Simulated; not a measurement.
# S4Na8, PBE: a self-consistent calculation at fixed positions

Program: an electronic-structure code (development build), plane waves with its own PAW datasets. The cell is disordered. It was generated, and needn't be a real material.

## Input

Lengths are in Å, energies in eV and positions fractional. Keys for the starting density, mixing and convergence are left out.

```yaml
crystal:
  lattice:
    - [6.588268, -0.446722, -0.456467]
    - [0.64538, 5.624971, 1.099544]
    - [0.137346, 0.628626, 6.109768]
  atoms:
    - { symbol: S, position: [0.358946, 0.038039, 0.77226] }
    - { symbol: S, position: [0.971641, 0.395674, 0.548476] }
    - { symbol: S, position: [0.062189, 0.125218, 0.869987] }
    - { symbol: S, position: [0.385203, 0.35132, 0.035631] }
    - { symbol: Na, position: [0.027211, 0.521429, 0.960853] }
    - { symbol: Na, position: [0.683057, 0.28535, 0.819887] }
    - { symbol: Na, position: [0.718617, 0.251968, 0.299113] }
    - { symbol: Na, position: [0.652459, 0.766662, 0.981399] }
    - { symbol: Na, position: [0.329969, 0.398053, 0.423818] }
    - { symbol: Na, position: [0.312047, 0.909717, 0.194415] }
    - { symbol: Na, position: [0.062237, 0.925017, 0.557452] }
    - { symbol: Na, position: [0.686397, 0.731866, 0.458861] }
kpoints:
  mp_grid: { grid: [3, 3, 3], shift: [0.5, 0.0, 0.0] }
magnetization:
  spin_polarized: false
scf:
  occupations: { method: fermi_dirac }
  lower_state_search: "off"
hamiltonian:
  pseudopotentials: { kind: paw }
  xc: pbe
basis:
  ecutwfc: 420
```

## Result

- Free energy: -15499.4273 eV per cell, -1291.6189 eV per atom (its zero depends on the PAW datasets)
- Energy extrapolated to zero smearing: -15499.3724 eV per cell
- Valence electrons: 96
- k-points at the start of the run: 14
- Spin: not polarised

Electrons near each atom are the smooth valence density's integral over a sphere (radii in Å: S 1.32, Na 1.40). The spheres may overlap, only waves up to 11 Å⁻¹ are summed, and the values aren't ionic charges.

| Atom | Electrons |
|---|---|
| S 1 | 5.52 |
| S 2 | 5.50 |
| S 3 | 5.61 |
| S 4 | 5.40 |
| Na 5 | 8.49 |
| Na 6 | 8.59 |
| Na 7 | 8.50 |
| Na 8 | 8.45 |
| Na 9 | 8.58 |
| Na 10 | 8.56 |
| Na 11 | 8.49 |
| Na 12 | 8.46 |

Long-wave Fourier components of the smooth valence density, as its integral over the cell times exp(-iG·r), in electrons:

| h k l | d, Å | Re | Im |
|---|---|---|---|
| 1 0 0 | 6.601 | -1.78 | 2.08 |
| 0 0 1 | 5.863 | 1.35 | 0.78 |
| 0 1 0 | 5.510 | -1.07 | -7.02 |
| 0 1 1 | 4.777 | 2.26 | 1.73 |
| 1 0 -1 | 4.534 | -1.45 | -9.67 |
| 1 1 0 | 4.338 | -2.63 | -6.59 |
| 1 0 1 | 4.248 | -7.04 | 9.50 |
| 1 -1 0 | 4.129 | -0.09 | -6.67 |
| 1 -1 -1 | 3.889 | -15.3 | -0.86 |
| 1 1 1 | 3.852 | -6.92 | -5.23 |
| 0 1 -1 | 3.530 | -5.24 | -1.32 |
| 2 0 0 | 3.301 | -10.3 | -10.4 |
| 1 1 -1 | 3.210 | -9.16 | -2.38 |
| 1 -1 1 | 3.024 | -10.0 | 2.87 |

This state isn't known to be the ground state.
